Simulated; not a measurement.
# OC5SiH9F3, r2SCAN: a self-consistent calculation at fixed positions

Program: an electronic-structure code (development build), plane waves with its own PAW datasets. The system is an isolated atom, molecule or cluster in a periodic box.

## Input

Lengths are in Å, energies in eV and positions fractional. Keys for the starting density, mixing and convergence are left out.

```yaml
crystal:
  lattice:
    - [14.212943, 0.0, 0.0]
    - [0.0, 15.545611, 0.0]
    - [0.0, 0.0, 14.171014]
  atoms:
    - { symbol: O, position: [0.649107005, 0.567793247, 0.533785121] }
    - { symbol: C, position: [0.592852825, 0.507949317, 0.58516212] }
    - { symbol: C, position: [0.502836297, 0.502217651, 0.527286515] }
    - { symbol: C, position: [0.415952555, 0.494960478, 0.594546125] }
    - { symbol: Si, position: [0.500441001, 0.399218768, 0.458379127] }
    - { symbol: C, position: [0.497208556, 0.576977959, 0.463701076] }
    - { symbol: C, position: [0.599314686, 0.617591696, 0.483292626] }
    - { symbol: H, position: [0.578191207, 0.525739044, 0.64806878] }
    - { symbol: H, position: [0.623286003, 0.443157728, 0.589610795] }
    - { symbol: H, position: [0.416153449, 0.443043944, 0.6406269] }
    - { symbol: H, position: [0.350892995, 0.501060859, 0.55070542] }
    - { symbol: F, position: [0.413520121, 0.575281294, 0.644414058] }
    - { symbol: F, position: [0.55814143, 0.320812244, 0.510779039] }
    - { symbol: H, position: [0.404810768, 0.376067503, 0.436970827] }
    - { symbol: F, position: [0.550577433, 0.420350682, 0.35193122] }
    - { symbol: H, position: [0.489693164, 0.564353562, 0.391359835] }
    - { symbol: H, position: [0.444903109, 0.619286539, 0.487155239] }
    - { symbol: H, position: [0.628879844, 0.632496581, 0.414236663] }
    - { symbol: H, position: [0.580597315, 0.679187756, 0.522554012] }
kpoints:
  mp_grid: { grid: [1, 1, 1], shift: [0.0, 0.0, 0.0] }
magnetization:
  spin_polarized: false
scf:
  occupations: { method: fermi_dirac }
  lower_state_search: "off"
hamiltonian:
  pseudopotentials: { kind: paw }
  xc: r2scan
basis:
  ecutwfc: 500
```

## Result

- Free energy: -5038.8049 eV per cell, -265.2003 eV per atom (its zero depends on the PAW datasets)
- Energy extrapolated to zero smearing: -5038.8049 eV per cell
- Valence electrons: 60
- k-points at the start of the run: 1
- Spin: not polarised

Electrons near each atom are the smooth valence density's integral over a sphere (radii in Å: O 0.95, C 1.06, Si 1.40, H 0.66, F 0.96). The spheres may overlap, only waves up to 11 Å⁻¹ are summed, and the values aren't ionic charges.

| Atom | Electrons |
|---|---|
| O 1 | 6.18 |
| C 2 | 4.95 |
| C 3 | 4.70 |
| C 4 | 4.69 |
| Si 5 | 5.38 |
| C 6 | 4.78 |
| C 7 | 5.16 |
| H 8 | 1.09 |
| H 9 | 0.89 |
| H 10 | 0.95 |
| H 11 | 0.86 |
| F 12 | 6.80 |
| F 13 | 6.78 |
| H 14 | 0.77 |
| F 15 | 6.76 |
| H 16 | 0.94 |
| H 17 | 0.94 |
| H 18 | 0.90 |
| H 19 | 0.85 |

Long-wave Fourier components of the smooth valence density, as its integral over the cell times exp(-iG·r), in electrons:

| h k l | d, Å | Re | Im |
|---|---|---|---|
| 0 1 0 | 15.546 | -49.0 | -0.11 |
| 1 0 0 | 14.213 | -51.0 | 8.55 |
| 0 0 1 | 14.171 | -50.2 | 5.09 |
| 1 1 0 | 10.490 | 41.6 | -4.24 |
| 1 -1 0 | 10.490 | 41.1 | -7.47 |
| 0 1 1 | 10.473 | 35.6 | -5.20 |
| 0 1 -1 | 10.473 | 44.9 | 5.29 |
| 1 0 1 | 10.035 | 46.0 | -11.9 |
| 1 0 -1 | 10.035 | 38.9 | -5.52 |
| 1 1 1 | 8.431 | -32.3 | 8.56 |
| 1 1 -1 | 8.431 | -34.2 | 0.73 |
| 1 -1 1 | 8.431 | -41.5 | 10.3 |
| 1 -1 -1 | 8.431 | -27.2 | 4.52 |
| 0 2 0 | 7.773 | 24.7 | -4.28 |

This state isn't known to be the ground state.
